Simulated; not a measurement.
# Mo2Mn2N2, a composed functional: a self-consistent calculation at fixed positions

Program: an electronic-structure code (development build), plane waves with its own PAW datasets. The cell is a known structure type with other elements put in, then strained and with its atoms displaced. It was generated, and needn't be a real material.

## Input

Lengths are in Å, energies in eV and positions fractional. Keys for the starting density, mixing and convergence are left out.

```yaml
crystal:
  lattice:
    - [2.943142, 0.006966, 0.01545]
    - [0.006966, 2.974517, 0.04619]
    - [0.039114, 0.116938, 7.578041]
  atoms:
    - { symbol: Mo, position: [0.98593, 0.493897, 0.893841] }
    - { symbol: Mo, position: [0.484956, 0.968192, 0.100402] }
    - { symbol: Mn, position: [0.973152, 0.487332, 0.346507] }
    - { symbol: Mn, position: [0.494967, 0.007284, 0.652807] }
    - { symbol: "N", position: [0.978225, 0.516402, 0.627299] }
    - { symbol: "N", position: [0.523294, 0.962798, 0.397828] }
kpoints:
  mp_grid: { grid: [6, 6, 3], shift: [0.0, 0.5, 0.0] }
magnetization:
  spin_polarized: false
scf:
  occupations: { method: fermi_dirac, width: 0.0119 }
  lower_state_search: "off"
hamiltonian:
  pseudopotentials: { kind: paw }
  xc: { exchange: r2scan, correlation: pbe }
basis:
  ecutwfc: 500
```

## Result

- Free energy: -18509.6255 eV per cell, -3084.9376 eV per atom (its zero depends on the PAW datasets)
- Energy extrapolated to zero smearing: -18509.6231 eV per cell
- Valence electrons: 68
- k-points at the start of the run: 54
- Spin: not polarised

Electrons near each atom are the smooth valence density's integral over a sphere (radii in Å: Mo 1.40, Mn 1.40, N 1.02). The spheres may overlap, only waves up to 11 Å⁻¹ are summed, and the values aren't ionic charges.

| Atom | Electrons |
|---|---|
| Mo 1 | 13.12 |
| Mo 2 | 12.95 |
| Mn 3 | 14.91 |
| Mn 4 | 15.14 |
| N 5 | 5.01 |
| N 6 | 4.96 |

Long-wave Fourier components of the smooth valence density, as its integral over the cell times exp(-iG·r), in electrons:

| h k l | d, Å | Re | Im |
|---|---|---|---|
| 0 0 1 | 7.575 | -2.94 | 0.89 |
| 0 0 2 | 3.788 | -1.94 | -0.02 |
| 0 1 0 | 2.973 | -0.20 | 1.10 |
| 1 0 0 | 2.943 | -0.13 | 2.35 |
| 0 1 1 | 2.797 | 0.65 | 4.47 |
| 1 0 1 | 2.753 | 1.13 | -5.06 |
| 0 1 -1 | 2.739 | -1.20 | -2.93 |
| 1 0 -1 | 2.734 | -0.54 | 2.10 |
| 0 0 3 | 2.525 | 16.3 | -0.87 |
| 0 1 2 | 2.375 | 2.53 | -21.3 |
| 1 0 2 | 2.336 | -3.89 | 21.3 |
| 1 0 -2 | 2.312 | 1.36 | -21.8 |
| 0 1 -2 | 2.304 | 0.03 | 22.3 |
| 1 1 0 | 2.096 | -29.0 | -4.04 |

This state isn't known to be the ground state.
